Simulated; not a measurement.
# P4K4Pd2, LC-ωPBE: a self-consistent calculation at fixed positions

Program: an electronic-structure code (development build), plane waves with its own PAW datasets. The cell is strained, with displaced atoms. It was generated, and needn't be a real material.

## Input

Lengths are in Å, energies in eV and positions fractional. Keys for the starting density, mixing and convergence are left out.

```yaml
crystal:
  lattice:
    - [6.272289, 0.081481, 0.160966]
    - [3.047048, -6.670531, -0.064302]
    - [-0.149441, -0.122929, -5.958806]
  atoms:
    - { symbol: P, position: [0.272873, 0.768936, 0.750716] }
    - { symbol: P, position: [0.718151, 0.217475, 0.221172] }
    - { symbol: P, position: [0.040148, 0.234734, 0.233474] }
    - { symbol: P, position: [0.966904, 0.765575, 0.757226] }
    - { symbol: K, position: [0.414553, 0.157365, 0.759415] }
    - { symbol: K, position: [0.556126, 0.855802, 0.254192] }
    - { symbol: Pd, position: [0.04806, 0.984828, 0.001309] }
    - { symbol: Pd, position: [0.002233, 0.007368, 0.512954] }
    - { symbol: K, position: [0.747559, 0.547771, 0.75424] }
    - { symbol: K, position: [0.297802, 0.419099, 0.239683] }
kpoints:
  mp_grid: { grid: [2, 2, 2], shift: [0, 0, 0] }
magnetization:
  spin_polarized: false
scf:
  occupations: { method: gaussian, width: 0.0274 }
hamiltonian:
  pseudopotentials: { kind: paw }
  xc: lc_wpbe
basis:
  ecutwfc: 420
```

## Result

The hybrid ran on the mesh above. Its free energy and density were then corrected to a 3×3×3 mesh, by adding the change that a PBE run showed between the two meshes.

- Free energy: -23129.0969 eV per cell, -2312.9097 eV per atom (its zero depends on the PAW datasets)
- Valence electrons: 92
- k-points at the start of the run: 8
- Spin: not polarised

Electrons near each atom are the smooth valence density's integral over a sphere (radii in Å: P 1.39, K 1.40, Pd 1.40). The spheres may overlap, only waves up to 11 Å⁻¹ are summed, and the values aren't ionic charges.

| Atom | Electrons |
|---|---|
| P 1 | 5.27 |
| P 2 | 4.91 |
| P 3 | 5.04 |
| P 4 | 5.19 |
| K 5 | 7.83 |
| K 6 | 7.84 |
| Pd 7 | 17.62 |
| Pd 8 | 17.58 |
| K 9 | 8.00 |
| K 10 | 8.09 |

Long-wave Fourier components of the smooth valence density, as its integral over the cell times exp(-iG·r), in electrons:

| h k l | d, Å | Re | Im |
|---|---|---|---|
| 0 1 0 | 6.705 | 29.9 | -1.06 |
| 0 0 1 | 5.949 | 2.36 | 1.17 |
| 1 0 0 | 5.731 | 21.9 | -6.04 |
| 1 1 0 | 5.623 | 21.2 | -4.21 |
| 0 1 1 | 4.544 | -7.74 | 0.50 |
| 0 1 -1 | 4.362 | 6.73 | 0.87 |
| 1 0 -1 | 4.264 | 1.92 | -7.69 |
| 1 1 -1 | 4.144 | -2.46 | -2.16 |
| 1 1 1 | 4.032 | 2.28 | -0.91 |
| 1 0 1 | 4.003 | -3.23 | -0.51 |
| 1 -1 0 | 3.682 | 26.0 | -6.60 |
| 1 2 0 | 3.597 | 29.1 | -1.99 |
| 0 2 0 | 3.353 | 20.4 | 2.77 |
| 1 -1 -1 | 3.224 | -23.8 | -5.52 |

This state isn't known to be the ground state.
